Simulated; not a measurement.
# Rh4S8, a composed functional +U: a self-consistent calculation at fixed positions

Program: an electronic-structure code (development build), plane waves with its own PAW datasets. The cell is a known structure type with other elements put in, at an estimated volume. It was generated, and needn't be a real material.

## Input

Lengths are in Å, energies in eV and positions fractional. Keys for the starting density, mixing and convergence are left out.

```yaml
crystal:
  lattice:
    - [5.348138, 0.0, 0.0]
    - [0.0, 5.461882, 0.0]
    - [0.0, 0.0, 7.162188]
  atoms:
    - { symbol: Rh, position: [0.0, 0.0, 0.0] }
    - { symbol: Rh, position: [0.5, 0.0, 0.5] }
    - { symbol: Rh, position: [0.5, 0.5, 0.0] }
    - { symbol: Rh, position: [0.0, 0.5, 0.5] }
    - { symbol: S, position: [0.11125, 0.11799, 0.40573] }
    - { symbol: S, position: [0.38875, 0.88201, 0.90573] }
    - { symbol: S, position: [0.61125, 0.38201, 0.59427] }
    - { symbol: S, position: [0.88875, 0.61799, 0.09427] }
    - { symbol: S, position: [0.88875, 0.88201, 0.59427] }
    - { symbol: S, position: [0.61125, 0.11799, 0.09427] }
    - { symbol: S, position: [0.38875, 0.61799, 0.40573] }
    - { symbol: S, position: [0.11125, 0.38201, 0.90573] }
kpoints:
  mp_grid: { grid: [4, 4, 3], shift: [0.0, 0.0, 0.0] }
magnetization:
  spin_polarized: false
scf:
  occupations: { method: tetrahedron }
  lower_state_search: "off"
hamiltonian:
  pseudopotentials: { kind: paw }
  xc: { exchange: { pbe: 0.85, rpbe: 0.15 }, correlation: pbe }
  hubbard:
    projectors: all-electron-ortho-atomic
    sites: [{ species: Rh, l: d, u_eff: 1.11 }]
basis:
  ecutwfc: 420
```

## Result

- Free energy: -32836.1411 eV per cell, -2736.3451 eV per atom (its zero depends on the PAW datasets)
- Valence electrons: 116
- k-points at the start of the run: 18
- Spin: not polarised

Electrons near each atom are the smooth valence density's integral over a sphere (radii in Å: Rh 1.40, S 1.32). The spheres may overlap, only waves up to 11 Å⁻¹ are summed, and the values aren't ionic charges.

| Atom | Electrons |
|---|---|
| Rh 1 | 16.59 |
| Rh 2 | 16.59 |
| Rh 3 | 16.59 |
| Rh 4 | 16.59 |
| S 5 | 5.50 |
| S 6 | 5.50 |
| S 7 | 5.50 |
| S 8 | 5.50 |
| S 9 | 5.50 |
| S 10 | 5.50 |
| S 11 | 5.50 |
| S 12 | 5.50 |

Eigenvalues of the Hubbard occupation matrices (for one spin):

- Rh 1 4d: 0.58 0.77 0.90 0.93 0.93
- Rh 2 4d: 0.58 0.77 0.90 0.93 0.93
- Rh 3 4d: 0.58 0.77 0.90 0.93 0.93
- Rh 4 4d: 0.58 0.77 0.90 0.93 0.93

Long-wave Fourier components of the smooth valence density, as the integral over the cell of the density times exp(-iG·r), in electrons:

| h k l | d, Å | Re | Im |
|---|---|---|---|
| 0 0 2 | 3.581 | 58.4 | 0.00 |
| 1 1 1 | 3.371 | 35.5 | 0.00 |
| 1 1 -1 | 3.371 | 35.5 | 0.00 |
| 1 -1 1 | 3.371 | 35.5 | 0.00 |
| 1 -1 -1 | 3.371 | 35.5 | 0.00 |
| 1 0 2 | 2.976 | 11.8 | 0.00 |
| 1 0 -2 | 2.976 | -11.8 | 0.00 |
| 0 2 0 | 2.731 | 41.0 | 0.00 |
| 2 0 0 | 2.674 | 41.5 | 0.00 |
| 1 1 2 | 2.613 | 7.42 | 0.00 |
| 1 1 -2 | 2.613 | -7.42 | 0.00 |
| 1 -1 2 | 2.613 | -7.42 | 0.00 |
| 1 -1 -2 | 2.613 | 7.42 | 0.00 |
| 0 2 1 | 2.552 | -8.11 | 0.00 |

This state isn't known to be the ground state.
